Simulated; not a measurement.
# SrAu2, a composed functional: a self-consistent calculation at fixed positions

Program: an electronic-structure code (development build), plane waves with its own PAW datasets. The cell is a known structure type with other elements put in, at an estimated volume. It was generated, and needn't be a real material.

## Input

Lengths are in Å, energies in eV and positions fractional. Keys for the starting density, mixing and convergence are left out.

```yaml
crystal:
  lattice:
    - [4.684988, 0.0, 0.0]
    - [-2.342494, 4.057322, 0.0]
    - [0.0, 0.0, 4.016957]
  atoms:
    - { symbol: Sr, position: [0.0, 0.0, 0.0] }
    - { symbol: Au, position: [0.3333, 0.6667, 0.5] }
    - { symbol: Au, position: [0.6666, 0.3333, 0.5] }
kpoints:
  mp_grid: { grid: [5, 5, 5], shift: [0.0, 0.0, 0.5] }
magnetization:
  spin_polarized: false
scf:
  occupations: { method: fermi_dirac }
  lower_state_search: "off"
hamiltonian:
  pseudopotentials: { kind: paw }
  xc: { exchange: slater, correlation: lda }
basis:
  ecutwfc: 420
```

## Result

- Free energy: -29176.2398 eV per cell, -9725.4133 eV per atom (its zero depends on the PAW datasets)
- Energy extrapolated to zero smearing: -29176.2203 eV per cell
- Valence electrons: 48
- k-points at the start of the run: 27
- Spin: not polarised

Electrons near each atom are the smooth valence density's integral over a sphere (radii in Å: Sr 1.40, Au 1.40). The spheres may overlap, only waves up to 11 Å⁻¹ are summed, and the values aren't ionic charges.

| Atom | Electrons |
|---|---|
| Sr 1 | 8.00 |
| Au 2 | 17.89 |
| Au 3 | 17.89 |

Long-wave Fourier components of the smooth valence density, as the integral over the cell of the density times exp(-iG·r), in electrons:

| h k l | d, Å | Re | Im |
|---|---|---|---|
| 0 1 0 | 4.057 | -8.27 | 0.00 |
| 1 0 0 | 4.057 | -8.27 | 0.00 |
| 1 -1 0 | 4.057 | -8.27 | 0.00 |
| 0 0 1 | 4.017 | -22.6 | 0.00 |
| 0 1 1 | 2.855 | 15.5 | 0.00 |
| 0 1 -1 | 2.855 | 15.5 | 0.00 |
| 1 0 1 | 2.855 | 15.5 | 0.00 |
| 1 0 -1 | 2.855 | 15.5 | 0.00 |
| 1 -1 1 | 2.855 | 15.5 | 0.00 |
| 1 -1 -1 | 2.855 | 15.5 | 0.00 |
| 1 1 0 | 2.342 | 21.1 | 0.01 |
| 1 -2 0 | 2.342 | 21.1 | 0.01 |
| 2 -1 0 | 2.342 | 21.1 | 0.01 |
| 0 2 0 | 2.029 | -4.83 | 0.00 |

This state isn't known to be the ground state.
